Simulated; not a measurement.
# Mn6Ge6Zr, PBE: a self-consistent calculation at fixed positions

Program: an electronic-structure code (development build), plane waves with its own PAW datasets. The cell matches entry 1521308 of the Crystallography Open Database, at 1.040 times its volume per atom.

## Input

Lengths are in Å, energies in eV and positions fractional. Keys for the starting density, mixing and convergence are left out.

```yaml
crystal:
  lattice:
    - [2.604833, 4.5117, 0.0]
    - [-2.604833, 4.5117, 0.0]
    - [0.0, 0.0, 8.210644]
  atoms:
    - { symbol: Mn, position: [0.5, 0.5, 0.252] }
    - { symbol: Mn, position: [0.5, 0.0, 0.252] }
    - { symbol: Mn, position: [0.0, 0.5, 0.252] }
    - { symbol: Mn, position: [0.0, 0.5, 0.748] }
    - { symbol: Mn, position: [0.5, 0.0, 0.748] }
    - { symbol: Mn, position: [0.5, 0.5, 0.748] }
    - { symbol: Ge, position: [0.3333, 0.3334, 0.5] }
    - { symbol: Ge, position: [0.6666, 0.6667, 0.5] }
    - { symbol: Zr, position: [0.0, 0.0, 0.5] }
    - { symbol: Ge, position: [0.0, 0.0, 0.163] }
    - { symbol: Ge, position: [0.0, 0.0, 0.837] }
    - { symbol: Ge, position: [0.3333, 0.3334, 0.0] }
    - { symbol: Ge, position: [0.6666, 0.6667, 0.0] }
kpoints:
  mp_grid: { grid: [4, 4, 3], shift: [0.0, 0.0, 0.5] }
magnetization:
  spin_polarized: false
scf:
  occupations: { method: fermi_dirac }
  lower_state_search: "off"
hamiltonian:
  pseudopotentials: { kind: paw }
  xc: pbe
basis:
  ecutwfc: 420
```

## Result

- Free energy: -53348.5050 eV per cell, -4103.7312 eV per atom (its zero depends on the PAW datasets)
- Energy extrapolated to zero smearing: -53348.1126 eV per cell
- Valence electrons: 186
- k-points at the start of the run: 14
- Spin: not polarised

Electrons near each atom are the smooth valence density's integral over a sphere (radii in Å: Mn 1.40, Ge 1.40, Zr 1.40). The spheres may overlap, only waves up to 11 Å⁻¹ are summed, and the values aren't ionic charges.

| Atom | Electrons |
|---|---|
| Mn 1 | 14.77 |
| Mn 2 | 14.77 |
| Mn 3 | 14.77 |
| Mn 4 | 14.77 |
| Mn 5 | 14.77 |
| Mn 6 | 14.77 |
| Ge 7 | 13.26 |
| Ge 8 | 13.26 |
| Zr 9 | 9.92 |
| Ge 10 | 12.97 |
| Ge 11 | 12.97 |
| Ge 12 | 13.07 |
| Ge 13 | 13.07 |

Long-wave Fourier components of the smooth valence density, as its integral over the cell times exp(-iG·r), in electrons:

| h k l | d, Å | Re | Im |
|---|---|---|---|
| 0 0 1 | 8.211 | 1.88 | 0.00 |
| 0 1 0 | 4.512 | -16.8 | 0.01 |
| 1 0 0 | 4.512 | -16.8 | -0.01 |
| 1 1 0 | 4.512 | -16.7 | 0.00 |
| 0 0 2 | 4.105 | -30.7 | 0.00 |
| 0 1 1 | 3.954 | 4.12 | 0.00 |
| 0 1 -1 | 3.954 | 4.12 | 0.00 |
| 1 0 1 | 3.954 | 4.12 | 0.00 |
| 1 0 -1 | 3.954 | 4.12 | 0.00 |
| 1 1 1 | 3.954 | 4.12 | 0.00 |
| 1 1 -1 | 3.954 | 4.12 | 0.00 |
| 0 1 2 | 3.036 | -1.42 | 0.01 |
| 0 1 -2 | 3.036 | -1.42 | 0.01 |
| 1 0 2 | 3.036 | -1.42 | -0.01 |

This state isn't known to be the ground state.
